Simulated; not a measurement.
# Hf6Sn6Co4, a composed functional: a self-consistent calculation at fixed positions

Program: an electronic-structure code (development build), plane waves with its own PAW datasets. The cell is a known structure type with other elements put in, at an estimated volume. It was generated, and needn't be a real material.

## Input

Lengths are in Å, energies in eV and positions fractional. Keys for the starting density, mixing and convergence are left out.

```yaml
crystal:
  lattice:
    - [4.310636, 0.0, 0.0]
    - [2.155318, -5.248236, 0.0]
    - [0.0, 0.0, -13.998467]
  atoms:
    - { symbol: Hf, position: [0.141, 0.718, 0.75] }
    - { symbol: Hf, position: [0.859, 0.282, 0.25] }
    - { symbol: Sn, position: [0.85, 0.3, 0.75] }
    - { symbol: Sn, position: [0.15, 0.7, 0.25] }
    - { symbol: Sn, position: [0.1203, 0.7594, 0.9596] }
    - { symbol: Sn, position: [0.8797, 0.2406, 0.4596] }
    - { symbol: Sn, position: [0.8797, 0.2406, 0.0404] }
    - { symbol: Sn, position: [0.1203, 0.7594, 0.5404] }
    - { symbol: Hf, position: [0.417, 0.166, 0.8895] }
    - { symbol: Hf, position: [0.583, 0.834, 0.3895] }
    - { symbol: Hf, position: [0.583, 0.834, 0.1105] }
    - { symbol: Hf, position: [0.417, 0.166, 0.6105] }
    - { symbol: Co, position: [0.7099, 0.5802, 0.9055] }
    - { symbol: Co, position: [0.2901, 0.4198, 0.4055] }
    - { symbol: Co, position: [0.2901, 0.4198, 0.0945] }
    - { symbol: Co, position: [0.7099, 0.5802, 0.5945] }
kpoints:
  mp_grid: { grid: [5, 4, 2], shift: [0.5, 0.5, 0.5] }
magnetization:
  spin_polarized: false
scf:
  occupations: { method: fermi_dirac }
  lower_state_search: "off"
hamiltonian:
  pseudopotentials: { kind: paw }
  xc: { exchange: { slater: 0.86, pbe: 0.14 }, correlation: pbe }
basis:
  ecutwfc: 420
```

## Result

- Free energy: -147932.2879 eV per cell, -9245.7680 eV per atom (its zero depends on the PAW datasets)
- Energy extrapolated to zero smearing: -147932.0413 eV per cell
- Valence electrons: 308
- k-points at the start of the run: 10
- Spin: not polarised

Electrons near each atom are the smooth valence density's integral over a sphere (radii in Å: Hf 1.40, Sn 1.40, Co 1.39). The spheres may overlap, only waves up to 11 Å⁻¹ are summed, and the values aren't ionic charges.

| Atom | Electrons |
|---|---|
| Hf 1 | 23.78 |
| Hf 2 | 23.78 |
| Sn 3 | 12.53 |
| Sn 4 | 12.53 |
| Sn 5 | 12.62 |
| Sn 6 | 12.62 |
| Sn 7 | 12.62 |
| Sn 8 | 12.62 |
| Hf 9 | 23.79 |
| Hf 10 | 23.79 |
| Hf 11 | 23.79 |
| Hf 12 | 23.79 |
| Co 13 | 16.80 |
| Co 14 | 16.80 |
| Co 15 | 16.80 |
| Co 16 | 16.80 |

Long-wave Fourier components of the smooth valence density, as its integral over the cell times exp(-iG·r), in electrons:

| h k l | d, Å | Re | Im |
|---|---|---|---|
| 0 0 2 | 6.999 | 12.1 | 0.00 |
| 0 1 0 | 5.248 | -22.0 | 0.00 |
| 0 1 1 | 4.914 | -0.83 | 0.00 |
| 0 1 -1 | 4.914 | 0.83 | 0.00 |
| 0 1 2 | 4.199 | 5.33 | 0.00 |
| 0 1 -2 | 4.199 | 5.33 | 0.00 |
| 1 0 0 | 3.987 | -17.9 | 0.00 |
| 1 1 0 | 3.987 | -17.9 | 0.00 |
| 1 0 1 | 3.835 | 16.5 | 0.00 |
| 1 0 -1 | 3.835 | -16.5 | 0.00 |
| 1 1 1 | 3.835 | -16.5 | 0.00 |
| 1 1 -1 | 3.835 | 16.5 | 0.00 |
| 0 0 4 | 3.500 | -34.3 | 0.00 |
| 0 1 3 | 3.487 | 25.7 | 0.00 |

This state isn't known to be the ground state.
